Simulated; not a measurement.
# NbCrCl6, RPBE with spin-orbit coupling: a self-consistent calculation at fixed positions

Program: an electronic-structure code (development build), plane waves with its own PAW datasets. The cell is a known structure type with other elements put in, then strained and with its atoms displaced. It was generated, and needn't be a real material.

## Input

Lengths are in Å, energies in eV and positions fractional. Keys for the starting density, mixing and convergence are left out.

```yaml
crystal:
  lattice:
    - [0.036873, 7.106411, -0.003418]
    - [7.060657, 0.036873, -0.014094]
    - [3.559517, 3.574249, -5.414412]
  atoms:
    - { symbol: Nb, position: [0.955659, 0.999933, 0.020222] }
    - { symbol: Cr, position: [0.510243, 0.502229, 0.981479] }
    - { symbol: Cl, position: [0.224872, 0.235159, 0.005904] }
    - { symbol: Cl, position: [0.219106, 0.767065, 0.988067] }
    - { symbol: Cl, position: [0.749654, 0.740273, 0.019039] }
    - { symbol: Cl, position: [0.747937, 0.214138, 0.009502] }
    - { symbol: Cl, position: [0.23702, 0.200445, 0.58391] }
    - { symbol: Cl, position: [0.791874, 0.779795, 0.410199] }
kpoints:
  mp_grid: { grid: [3, 3, 4], shift: [0.0, 0.0, 0.5] }
magnetization:
  noncollinear: true
  spin_orbit: true
scf:
  occupations: { method: fermi_dirac, width: 0.0221 }
hamiltonian:
  pseudopotentials: { kind: paw_fr }
  xc: rpbe
basis:
  ecutwfc: 420
```

## Result

- Free energy: -14445.8077 eV per cell, -1805.7260 eV per atom (its zero depends on the PAW datasets)
- Energy extrapolated to zero smearing: -14445.7907 eV per cell
- Valence electrons: 69
- k-points at the start of the run: 18
- Spin: spinor wavefunctions, with every site's spin moment under 0.01 μB

Electrons near each atom are the smooth valence density's integral over a sphere (radii in Å: Nb 1.40, Cr 1.40, Cl 1.28). The spheres may overlap, only waves up to 11 Å⁻¹ are summed, and the values aren't ionic charges.

| Atom | Electrons |
|---|---|
| Nb 1 | 11.77 |
| Cr 2 | 12.59 |
| Cl 3 | 6.23 |
| Cl 4 | 6.24 |
| Cl 5 | 6.27 |
| Cl 6 | 6.42 |
| Cl 7 | 6.23 |
| Cl 8 | 6.39 |

Long-wave Fourier components of the smooth valence density, as its integral over the cell times exp(-iG·r), in electrons:

| h k l | d, Å | Re | Im |
|---|---|---|---|
| 1 0 1 | 5.941 | 5.80 | 0.77 |
| 1 0 0 | 5.936 | 1.99 | 3.37 |
| 0 1 1 | 5.922 | 3.58 | -2.00 |
| 0 1 0 | 5.901 | 3.38 | 0.49 |
| 0 0 1 | 5.406 | 34.7 | -0.86 |
| 1 1 1 | 5.035 | 32.0 | 2.79 |
| 1 -1 0 | 4.983 | 32.0 | 0.01 |
| 1 1 2 | 3.691 | 11.3 | 3.29 |
| 1 1 0 | 3.678 | 9.94 | 1.68 |
| 1 -1 -1 | 3.668 | 9.93 | 3.16 |
| 1 -1 1 | 3.660 | 11.6 | 1.74 |
| 2 0 1 | 3.553 | 9.01 | -0.64 |
| 0 2 1 | 3.530 | 9.57 | -0.57 |
| 1 0 2 | 3.215 | -5.73 | -1.11 |

A later search on this cell and these settings reached a state 394 meV per atom lower, so the state above isn't the ground state.
